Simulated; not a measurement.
# Rh6Lu2B2, PBE: a self-consistent calculation at fixed positions

Program: an electronic-structure code (development build), plane waves with its own PAW datasets. The cell is strained, with displaced atoms. It was generated, and needn't be a real material.

## Input

Lengths are in Å, energies in eV and positions fractional. Keys for the starting density, mixing and convergence are left out.

```yaml
crystal:
  lattice:
    - [4.18078, 0.042845, -4.327191]
    - [0.056632, 4.157911, 0.013787]
    - [4.268775, 0.070419, 4.415186]
  atoms:
    - { symbol: Rh, position: [0.270691, 0.482459, 0.763382] }
    - { symbol: Rh, position: [0.757404, 0.500265, 0.247243] }
    - { symbol: Rh, position: [0.997829, 0.995367, 0.501111] }
    - { symbol: Rh, position: [0.492322, 0.018805, 0.009267] }
    - { symbol: Rh, position: [0.245528, 0.491675, 0.248289] }
    - { symbol: Rh, position: [0.7531, 0.510101, 0.752212] }
    - { symbol: Lu, position: [0.999821, 0.003503, 0.008729] }
    - { symbol: Lu, position: [0.493675, 0.987227, 0.496328] }
    - { symbol: B, position: [0.99498, 0.515809, 0.49292] }
    - { symbol: B, position: [0.503688, 0.504933, 0.997629] }
kpoints:
  mp_grid: { grid: [3, 4, 3], shift: [0.5, 0.5, 0.5] }
magnetization:
  spin_polarized: false
scf:
  occupations: { method: fermi_dirac }
  lower_state_search: "off"
hamiltonian:
  pseudopotentials: { kind: paw }
  xc: pbe
basis:
  ecutwfc: 420
```

## Result

- Free energy: -68201.2543 eV per cell, -6820.1254 eV per atom (its zero depends on the PAW datasets)
- Energy extrapolated to zero smearing: -68201.1213 eV per cell
- Valence electrons: 158
- k-points at the start of the run: 18
- Spin: not polarised

Electrons near each atom are the smooth valence density's integral over a sphere (radii in Å: Rh 1.40, Lu 1.40, B 1.15). The spheres may overlap, only waves up to 11 Å⁻¹ are summed, and the values aren't ionic charges.

| Atom | Electrons |
|---|---|
| Rh 1 | 16.39 |
| Rh 2 | 16.42 |
| Rh 3 | 16.41 |
| Rh 4 | 16.44 |
| Rh 5 | 16.32 |
| Rh 6 | 16.29 |
| Lu 7 | 22.91 |
| Lu 8 | 22.88 |
| B 9 | 3.26 |
| B 10 | 3.41 |

Long-wave Fourier components of the smooth valence density, as its integral over the cell times exp(-iG·r), in electrons:

| h k l | d, Å | Re | Im |
|---|---|---|---|
| 0 0 1 | 6.136 | 1.86 | -2.64 |
| 1 0 0 | 6.013 | -0.50 | -1.13 |
| 1 0 -1 | 4.370 | 9.80 | 1.53 |
| 1 0 1 | 4.223 | 9.39 | -3.24 |
| 0 1 0 | 4.157 | 9.73 | -1.03 |
| 0 1 1 | 3.480 | -1.71 | -5.80 |
| 1 1 0 | 3.443 | -2.12 | -1.21 |
| 0 1 -1 | 3.404 | -1.44 | -1.98 |
| 1 -1 0 | 3.396 | 3.30 | -1.52 |
| 0 0 2 | 3.068 | 15.7 | -0.80 |
| 1 -1 -1 | 3.021 | 15.6 | -4.55 |
| 2 0 0 | 3.006 | 15.9 | 6.36 |
| 1 1 1 | 3.003 | 15.4 | 3.47 |
| 1 1 -1 | 3.003 | 15.5 | 1.55 |

This state isn't known to be the ground state.
